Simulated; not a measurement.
# N2H8F2, PBEsol: a self-consistent calculation at fixed positions

Program: an electronic-structure code (development build), plane waves with its own PAW datasets. The cell is strained, with displaced atoms. It was generated, and needn't be a real material.

## Input

Lengths are in Å, energies in eV and positions fractional. Keys for the starting density, mixing and convergence are left out.

```yaml
crystal:
  lattice:
    - [4.553779, -0.078077, 0.011411]
    - [-2.344506, 3.916977, -0.020183]
    - [0.018412, -0.026976, 7.412578]
  atoms:
    - { symbol: "N", position: [0.330613, 0.669399, 0.37685] }
    - { symbol: "N", position: [0.688001, 0.344023, 0.883388] }
    - { symbol: H, position: [0.336841, 0.668704, 0.251072] }
    - { symbol: H, position: [0.63981, 0.344689, 0.73501] }
    - { symbol: H, position: [0.45451, 0.548274, 0.417904] }
    - { symbol: H, position: [0.943746, 0.485723, 0.927343] }
    - { symbol: H, position: [0.48161, 0.931923, 0.408261] }
    - { symbol: H, position: [0.566337, 0.458178, 0.931939] }
    - { symbol: H, position: [0.096993, 0.567861, 0.437333] }
    - { symbol: H, position: [0.545675, 0.0657, 0.907942] }
    - { symbol: F, position: [0.347979, 0.676588, 0.998895] }
    - { symbol: F, position: [0.680009, 0.33946, 0.50091] }
kpoints:
  mp_grid: { grid: [5, 5, 3], shift: [0.0, 0.5, 0.0] }
magnetization:
  spin_polarized: false
scf:
  occupations: { method: cold, width: 0.1525 }
  lower_state_search: "off"
hamiltonian:
  pseudopotentials: { kind: paw }
  xc: pbesol
basis:
  ecutwfc: 420
```

## Result

- Free energy: -2488.2578 eV per cell, -207.3548 eV per atom (its zero depends on the PAW datasets)
- Energy extrapolated to zero smearing: -2488.2578 eV per cell
- Valence electrons: 32
- k-points at the start of the run: 38
- Spin: not polarised

Electrons near each atom are the smooth valence density's integral over a sphere (radii in Å: N 1.02, H 0.66, F 0.96). The spheres may overlap, only waves up to 11 Å⁻¹ are summed, and the values aren't ionic charges.

| Atom | Electrons |
|---|---|
| N 1 | 5.78 |
| N 2 | 5.56 |
| H 3 | 1.12 |
| H 4 | 0.77 |
| H 5 | 0.92 |
| H 6 | 0.90 |
| H 7 | 0.90 |
| H 8 | 0.97 |
| H 9 | 0.95 |
| H 10 | 0.81 |
| F 11 | 6.68 |
| F 12 | 6.67 |

Long-wave Fourier components of the smooth valence density, as its integral over the cell times exp(-iG·r), in electrons:

| h k l | d, Å | Re | Im |
|---|---|---|---|
| 0 0 1 | 7.412 | 0.10 | -0.06 |
| 1 -1 0 | 3.986 | -12.8 | 0.29 |
| 0 1 0 | 3.876 | -12.3 | 0.75 |
| 1 0 0 | 3.867 | -11.8 | 0.75 |
| 0 0 2 | 3.706 | 13.6 | 10.9 |
| 1 -1 1 | 3.522 | 6.42 | 4.50 |
| 1 -1 -1 | 3.499 | -5.84 | 4.49 |
| 0 1 -1 | 3.445 | -5.79 | 4.82 |
| 1 0 1 | 3.429 | -6.77 | -3.79 |
| 1 0 -1 | 3.428 | 5.67 | -4.52 |
| 0 1 1 | 3.425 | 6.24 | 4.38 |
| 1 -1 2 | 2.725 | -5.99 | -4.47 |
| 1 -1 -2 | 2.703 | -5.28 | 4.36 |
| 0 1 -2 | 2.688 | -4.99 | 4.07 |

This state isn't known to be the ground state.
